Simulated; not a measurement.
# O10Sb2Na2Si2, PBE: a self-consistent calculation at fixed positions

Program: an electronic-structure code (development build), plane waves with its own PAW datasets. The cell is a known structure type with other elements put in, at an estimated volume. It was generated, and needn't be a real material.

## Input

Lengths are in Å, energies in eV and positions fractional. Keys for the starting density, mixing and convergence are left out.

```yaml
crystal:
  lattice:
    - [3.357266, 4.442175, 0.0]
    - [3.357266, -4.442175, 0.0]
    - [3.008655, 0.0, -6.556352]
  atoms:
    - { symbol: O, position: [0.0771, 0.9229, 0.25] }
    - { symbol: O, position: [0.9229, 0.0771, 0.75] }
    - { symbol: O, position: [0.6288, 0.7574, 0.578] }
    - { symbol: O, position: [0.2426, 0.3712, 0.922] }
    - { symbol: O, position: [0.3712, 0.2426, 0.422] }
    - { symbol: O, position: [0.7574, 0.6288, 0.078] }
    - { symbol: Sb, position: [0.0, 0.0, 0.0] }
    - { symbol: Sb, position: [0.0, 0.0, 0.5] }
    - { symbol: Na, position: [0.3322, 0.6678, 0.25] }
    - { symbol: Na, position: [0.6678, 0.3322, 0.75] }
    - { symbol: Si, position: [0.3137, 0.6863, 0.75] }
    - { symbol: Si, position: [0.6863, 0.3137, 0.25] }
    - { symbol: O, position: [0.3108, 0.9072, 0.8845] }
    - { symbol: O, position: [0.0928, 0.6892, 0.6155] }
    - { symbol: O, position: [0.6892, 0.0928, 0.1155] }
    - { symbol: O, position: [0.9072, 0.3108, 0.3845] }
kpoints:
  mp_grid: { grid: [4, 4, 3], shift: [0.5, 0.5, 0.5] }
magnetization:
  spin_polarized: false
scf:
  occupations: { method: fermi_dirac, width: 0.0142 }
  lower_state_search: "off"
hamiltonian:
  pseudopotentials: { kind: paw }
  xc: pbe
basis:
  ecutwfc: 420
```

## Result

- Free energy: -22894.2305 eV per cell, -1430.8894 eV per atom (its zero depends on the PAW datasets)
- Energy extrapolated to zero smearing: -22894.2305 eV per cell
- Valence electrons: 116
- k-points at the start of the run: 16
- Spin: not polarised

Electrons near each atom are the smooth valence density's integral over a sphere (radii in Å: O 0.95, Sb 1.40, Na 1.40, Si 1.40). The spheres may overlap, only waves up to 11 Å⁻¹ are summed, and the values aren't ionic charges.

| Atom | Electrons |
|---|---|
| O 1 | 5.84 |
| O 2 | 5.84 |
| O 3 | 5.79 |
| O 4 | 5.79 |
| O 5 | 5.79 |
| O 6 | 5.79 |
| Sb 7 | 14.05 |
| Sb 8 | 14.05 |
| Na 9 | 8.38 |
| Na 10 | 8.38 |
| Si 11 | 5.36 |
| Si 12 | 5.36 |
| O 13 | 5.79 |
| O 14 | 5.79 |
| O 15 | 5.79 |
| O 16 | 5.79 |

Long-wave Fourier components of the smooth valence density, as the integral over the cell of the density times exp(-iG·r), in electrons:

| h k l | d, Å | Re | Im |
|---|---|---|---|
| 0 1 0 | 5.030 | 21.7 | 0.00 |
| 1 0 0 | 5.030 | 21.7 | 0.00 |
| 0 1 1 | 4.883 | 5.29 | 0.00 |
| 1 0 1 | 4.883 | -5.29 | 0.00 |
| 1 -1 0 | 4.442 | 14.9 | 0.00 |
| 1 -1 1 | 3.678 | 2.79 | 0.00 |
| 1 -1 -1 | 3.678 | -2.79 | 0.00 |
| 0 1 -1 | 3.458 | -1.23 | 0.00 |
| 1 0 -1 | 3.458 | 1.23 | 0.00 |
| 0 1 2 | 3.317 | 32.2 | 0.00 |
| 1 0 2 | 3.317 | 32.2 | 0.00 |
| 0 0 2 | 3.278 | 5.70 | 0.00 |
| 1 1 0 | 3.051 | 31.8 | 0.00 |
| 1 1 2 | 2.923 | -6.24 | 0.00 |

This state isn't known to be the ground state.
